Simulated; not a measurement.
# Tm2Cu2Pb4, a composed functional: a self-consistent calculation at fixed positions

Program: an electronic-structure code (development build), plane waves with its own PAW datasets. The cell is a known structure type with other elements put in, then strained and with its atoms displaced. It was generated, and needn't be a real material.

## Input

Lengths are in Å, energies in eV and positions fractional. Keys for the starting density, mixing and convergence are left out.

```yaml
crystal:
  lattice:
    - [4.082271, 0.009747, -0.034501]
    - [0.009747, 4.294352, -0.002351]
    - [-0.087447, -0.005958, 10.65557]
  atoms:
    - { symbol: Tm, position: [0.238821, 0.252518, 0.233533] }
    - { symbol: Tm, position: [0.741611, 0.705925, 0.771219] }
    - { symbol: Cu, position: [0.657514, 0.325418, 0.533587] }
    - { symbol: Cu, position: [0.215432, 0.769603, 0.487158] }
    - { symbol: Pb, position: [0.783642, 0.275813, 0.999185] }
    - { symbol: Pb, position: [0.312425, 0.824355, 0.993512] }
    - { symbol: Pb, position: [0.73562, 0.723843, 0.312401] }
    - { symbol: Pb, position: [0.254983, 0.253292, 0.669796] }
kpoints:
  mp_grid: { grid: [5, 4, 2], shift: [0.5, 0.0, 0.0] }
magnetization:
  spin_polarized: false
scf:
  occupations: { method: fermi_dirac }
  lower_state_search: "off"
hamiltonian:
  pseudopotentials: { kind: paw }
  xc:
    exchange: { pbe: { weight: 1.0, kappa: 0.767, mu: 0.142 } }
    correlation: lyp
basis:
  ecutwfc: 420
```

## Result

- Free energy: -85798.8108 eV per cell, -10724.8513 eV per atom (its zero depends on the PAW datasets)
- Energy extrapolated to zero smearing: -85798.4338 eV per cell
- Valence electrons: 140
- k-points at the start of the run: 22
- Spin: not polarised

Electrons near each atom are the smooth valence density's integral over a sphere (radii in Å: Tm 1.40, Cu 1.40, Pb 1.40). The spheres may overlap, only waves up to 11 Å⁻¹ are summed, and the values aren't ionic charges.

| Atom | Electrons |
|---|---|
| Tm 1 | 20.94 |
| Tm 2 | 20.97 |
| Cu 3 | 18.67 |
| Cu 4 | 18.36 |
| Pb 5 | 12.29 |
| Pb 6 | 12.28 |
| Pb 7 | 12.21 |
| Pb 8 | 12.34 |

Long-wave Fourier components of the smooth valence density, as its integral over the cell times exp(-iG·r), in electrons:

| h k l | d, Å | Re | Im |
|---|---|---|---|
| 0 0 1 | 10.654 | -16.4 | 2.27 |
| 0 0 2 | 5.327 | 2.64 | -3.69 |
| 0 1 0 | 4.294 | -9.87 | -0.10 |
| 1 0 0 | 4.082 | -7.98 | -1.77 |
| 0 1 -1 | 3.984 | 22.1 | 3.54 |
| 0 1 1 | 3.982 | -6.09 | -6.31 |
| 1 0 -1 | 3.833 | 26.3 | 8.41 |
| 1 0 1 | 3.791 | -18.2 | 0.58 |
| 0 0 3 | 3.551 | -5.42 | 10.1 |
| 0 1 -2 | 3.345 | 32.7 | -0.20 |
| 0 1 2 | 3.342 | -25.4 | 2.72 |
| 1 0 -2 | 3.266 | 6.85 | -6.69 |
| 1 0 2 | 3.214 | -17.4 | -0.85 |
| 1 1 0 | 2.965 | -4.36 | -12.9 |

This state isn't known to be the ground state.
